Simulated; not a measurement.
# LuSi2Pt2, RPBE: a self-consistent calculation at fixed positions

Program: an electronic-structure code (development build), plane waves with its own PAW datasets. The cell is a known structure type with other elements put in, then strained and with its atoms displaced. It was generated, and needn't be a real material.

## Input

Lengths are in Å, energies in eV and positions fractional. Keys for the starting density, mixing and convergence are left out.

```yaml
crystal:
  lattice:
    - [-0.015418, 4.153174, 0.031127]
    - [4.112918, -0.015418, -0.022345]
    - [2.075102, 2.032169, -4.945105]
  atoms:
    - { symbol: Lu, position: [0.012938, 0.99906, 0.019806] }
    - { symbol: Si, position: [0.376464, 0.372617, 0.248224] }
    - { symbol: Si, position: [0.630868, 0.620364, 0.758972] }
    - { symbol: Pt, position: [0.732487, 0.225466, 0.464123] }
    - { symbol: Pt, position: [0.205418, 0.765415, 0.532078] }
kpoints:
  mp_grid: { grid: [5, 5, 4], shift: [0.5, 0.5, 0.0] }
magnetization:
  spin_polarized: false
scf:
  occupations: { method: fermi_dirac }
  lower_state_search: "off"
hamiltonian:
  pseudopotentials: { kind: paw }
  xc: rpbe
basis:
  ecutwfc: 420
```

## Result

- Free energy: -41100.0210 eV per cell, -8220.0042 eV per atom (its zero depends on the PAW datasets)
- Energy extrapolated to zero smearing: -41099.9848 eV per cell
- Valence electrons: 69
- k-points at the start of the run: 51
- Spin: not polarised

Electrons near each atom are the smooth valence density's integral over a sphere (radii in Å: Lu 1.40, Si 1.40, Pt 1.40). The spheres may overlap, only waves up to 11 Å⁻¹ are summed, and the values aren't ionic charges.

| Atom | Electrons |
|---|---|
| Lu 1 | 22.80 |
| Si 2 | 4.10 |
| Si 3 | 3.97 |
| Pt 4 | 17.40 |
| Pt 5 | 17.38 |

Long-wave Fourier components of the smooth valence density, as its integral over the cell times exp(-iG·r), in electrons:

| h k l | d, Å | Re | Im |
|---|---|---|---|
| 0 0 1 | 4.949 | -7.63 | -3.00 |
| 1 0 0 | 3.850 | 19.0 | -1.10 |
| 0 1 1 | 3.812 | 7.83 | -2.65 |
| 1 0 1 | 3.809 | 19.5 | -3.15 |
| 0 1 0 | 3.784 | 19.9 | 0.14 |
| 1 -1 0 | 2.933 | -1.69 | -5.08 |
| 1 1 1 | 2.912 | -1.45 | -8.25 |
| 1 0 -1 | 2.602 | 11.0 | -0.37 |
| 0 1 2 | 2.587 | 25.7 | -3.25 |
| 1 0 2 | 2.565 | 9.31 | -6.48 |
| 0 1 -1 | 2.560 | 17.8 | 2.08 |
| 1 -1 -1 | 2.543 | 31.8 | 3.17 |
| 1 1 0 | 2.513 | 32.7 | 2.88 |
| 1 1 2 | 2.506 | 29.9 | -0.90 |

This state isn't known to be the ground state.
